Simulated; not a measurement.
# BiPd3, a composed functional with spin-orbit coupling: a self-consistent calculation at fixed positions

Program: an electronic-structure code (development build), plane waves with its own PAW datasets. The cell is a known structure type with other elements put in, at an estimated volume. It was generated, and needn't be a real material.

## Input

Lengths are in Å, energies in eV and positions fractional. Keys for the starting density, mixing and convergence are left out.

```yaml
crystal:
  lattice:
    - [4.022041, 0.0, 0.0]
    - [0.0, 4.022041, 0.0]
    - [0.0, 0.0, 4.022041]
  atoms:
    - { symbol: Bi, position: [0.0, 0.0, 0.0] }
    - { symbol: Pd, position: [0.0, 0.5, 0.5] }
    - { symbol: Pd, position: [0.5, 0.0, 0.5] }
    - { symbol: Pd, position: [0.5, 0.5, 0.0] }
kpoints:
  mp_grid: { grid: [3, 3, 3], shift: [0, 0, 0] }
magnetization:
  noncollinear: true
  spin_orbit: true
scf:
  occupations: { method: gaussian, width: 0.1237 }
hamiltonian:
  pseudopotentials: { kind: paw_fr }
  xc:
    exchange: pbe
    correlation: pbe
    exx: { coeff: 0.325, omega: 0.2 }
basis:
  ecutwfc: 420
```

## Result

The hybrid ran on the mesh above. Its free energy and density were then corrected to a 5×5×5 mesh, by adding the change that a PBE run showed between the two meshes.

- Free energy: -33328.9618 eV per cell, -8332.2404 eV per atom (its zero depends on the PAW datasets)
- Valence electrons: 69
- k-points at the start of the run: 4
- Spin: spinor wavefunctions, with every site's spin moment under 0.01 μB

Electrons near each atom are the smooth valence density's integral over a sphere (radii in Å: Bi 1.40, Pd 1.40). The spheres may overlap, only waves up to 11 Å⁻¹ are summed, and the values aren't ionic charges.

| Atom | Electrons |
|---|---|
| Bi 1 | 12.98 |
| Pd 2 | 17.47 |
| Pd 3 | 17.47 |
| Pd 4 | 17.47 |

Long-wave Fourier components of the smooth valence density, as its integral over the cell times exp(-iG·r), in electrons:

| h k l | d, Å | Re | Im |
|---|---|---|---|
| 0 0 1 | 4.022 | -3.93 | 0.00 |
| 0 1 0 | 4.022 | -3.93 | 0.00 |
| 1 0 0 | 4.022 | -3.93 | 0.00 |
| 0 1 1 | 2.844 | -3.77 | 0.00 |
| 0 1 -1 | 2.844 | -3.77 | 0.00 |
| 1 0 1 | 2.844 | -3.77 | 0.00 |
| 1 0 -1 | 2.844 | -3.77 | 0.00 |
| 1 1 0 | 2.844 | -3.77 | 0.00 |
| 1 -1 0 | 2.844 | -3.77 | 0.00 |
| 1 1 1 | 2.322 | 32.9 | 0.00 |
| 1 1 -1 | 2.322 | 32.9 | 0.00 |
| 1 -1 1 | 2.322 | 32.9 | 0.00 |
| 1 -1 -1 | 2.322 | 32.9 | 0.00 |
| 0 0 2 | 2.011 | 26.9 | 0.00 |

This state isn't known to be the ground state.
